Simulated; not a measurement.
# Rb, PBE with spin-orbit coupling: a self-consistent calculation at fixed positions

Program: an electronic-structure code (development build), plane waves with its own PAW datasets. The cell matches entry 9012880 of the Crystallography Open Database, at 1.040 times its volume per atom.

## Input

Lengths are in Å, energies in eV and positions fractional. Keys for the starting density, mixing and convergence are left out.

```yaml
crystal:
  lattice:
    - [-2.84034477, 2.84034477, 2.84034477]
    - [2.84034477, -2.84034477, 2.84034477]
    - [2.84034477, 2.84034477, -2.84034477]
  atoms:
    - { symbol: Rb, position: [0.0, 0.0, 0.0] }
kpoints:
  mp_grid: { grid: [5, 5, 5], shift: [0.0, 0.0, 0.0] }
magnetization:
  noncollinear: true
  spin_orbit: true
scf:
  occupations: { method: fermi_dirac }
hamiltonian:
  pseudopotentials: { kind: paw_fr }
  xc: pbe
basis:
  ecutwfc: 420
```

## Result

- Free energy: -3267.8838 eV per cell, -3267.8838 eV per atom (its zero depends on the PAW datasets)
- Energy extrapolated to zero smearing: -3267.8690 eV per cell
- Valence electrons: 9
- k-points at the start of the run: 10
- Spin: spinor wavefunctions, with every site's spin moment under 0.01 μB

Electrons near each atom are the smooth valence density's integral over a sphere (radii in Å: Rb 1.40). The spheres may overlap, only waves up to 11 Å⁻¹ are summed, and the values aren't ionic charges.

| Atom | Electrons |
|---|---|
| Rb 1 | 7.43 |

Long-wave Fourier components of the smooth valence density, as its integral over the cell times exp(-iG·r), in electrons:

| h k l | d, Å | Re | Im |
|---|---|---|---|
| 1 0 -1 | 4.017 | 5.53 | 0.00 |
| 1 -1 0 | 4.017 | 5.53 | 0.00 |
| 0 0 1 | 4.017 | 5.53 | 0.00 |
| 0 1 0 | 4.017 | 5.53 | 0.00 |
| 0 1 -1 | 4.017 | 5.53 | 0.00 |
| 1 0 0 | 4.017 | 5.53 | 0.00 |
| 1 -1 -1 | 2.840 | 3.89 | 0.00 |
| 1 1 -1 | 2.840 | 3.89 | 0.00 |
| 1 -1 1 | 2.840 | 3.89 | 0.00 |
| 0 1 1 | 2.319 | 2.72 | 0.00 |
| 0 1 -2 | 2.319 | 2.72 | 0.00 |
| 0 2 -1 | 2.319 | 2.72 | 0.00 |
| 1 0 1 | 2.319 | 2.72 | 0.00 |
| 1 0 -2 | 2.319 | 2.72 | 0.00 |

This state isn't known to be the ground state.
